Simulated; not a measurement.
# SrO6PTe, a composed functional: a self-consistent calculation at fixed positions

Program: an electronic-structure code (development build), plane waves with its own PAW datasets. The cell is a known structure type with other elements put in, at an estimated volume. It was generated, and needn't be a real material.

## Input

Lengths are in Å, energies in eV and positions fractional. Keys for the starting density, mixing and convergence are left out.

```yaml
crystal:
  lattice:
    - [2.533131, 4.38751, 0.0]
    - [-2.533131, 4.38751, 0.0]
    - [0.0, 0.0, 5.404581]
  atoms:
    - { symbol: Sr, position: [0.0, 0.0, 0.0] }
    - { symbol: O, position: [0.38, 0.625, 0.3111] }
    - { symbol: O, position: [0.995, 0.38, 0.3111] }
    - { symbol: O, position: [0.625, 0.995, 0.3111] }
    - { symbol: O, position: [0.995, 0.625, 0.6889] }
    - { symbol: O, position: [0.625, 0.38, 0.6889] }
    - { symbol: O, position: [0.38, 0.995, 0.6889] }
    - { symbol: P, position: [0.6667, 0.6666, 0.5] }
    - { symbol: Te, position: [0.3333, 0.3334, 0.5] }
kpoints:
  mp_grid: { grid: [4, 4, 4], shift: [0.0, 0.0, 0.0] }
magnetization:
  spin_polarized: false
scf:
  occupations: { method: fermi_dirac }
  lower_state_search: "off"
hamiltonian:
  pseudopotentials: { kind: paw }
  xc: { exchange: r2scan, correlation: pbesol }
basis:
  ecutwfc: 500
```

## Result

- Free energy: -14746.9315 eV per cell, -1638.5479 eV per atom (its zero depends on the PAW datasets)
- Energy extrapolated to zero smearing: -14746.9059 eV per cell
- Valence electrons: 67
- k-points at the start of the run: 24
- Spin: not polarised

Electrons near each atom are the smooth valence density's integral over a sphere (radii in Å: Sr 1.40, O 0.95, P 1.39, Te 1.40). The spheres may overlap, only waves up to 11 Å⁻¹ are summed, and the values aren't ionic charges.

| Atom | Electrons |
|---|---|
| Sr 1 | 8.00 |
| O 2 | 5.85 |
| O 3 | 5.85 |
| O 4 | 5.85 |
| O 5 | 5.85 |
| O 6 | 5.85 |
| O 7 | 5.85 |
| P 8 | 6.08 |
| Te 9 | 15.56 |

Long-wave Fourier components of the smooth valence density, as its integral over the cell times exp(-iG·r), in electrons:

| h k l | d, Å | Re | Im |
|---|---|---|---|
| 0 0 1 | 5.405 | -21.3 | 0.00 |
| 0 1 0 | 4.388 | -5.26 | -7.17 |
| 1 0 0 | 4.388 | -5.25 | -7.17 |
| 1 1 0 | 4.388 | -5.25 | 7.17 |
| 0 1 1 | 3.406 | 12.8 | 6.86 |
| 0 1 -1 | 3.406 | 12.8 | 6.86 |
| 1 0 1 | 3.406 | 12.8 | 6.87 |
| 1 0 -1 | 3.406 | 12.8 | 6.87 |
| 1 1 1 | 3.406 | 12.8 | -6.87 |
| 1 1 -1 | 3.406 | 12.8 | -6.87 |
| 0 0 2 | 2.702 | -4.52 | 0.00 |
| 1 2 0 | 2.533 | 1.32 | 0.00 |
| 1 -1 0 | 2.533 | 1.32 | 0.00 |
| 2 1 0 | 2.533 | 1.32 | 0.00 |

This state isn't known to be the ground state.
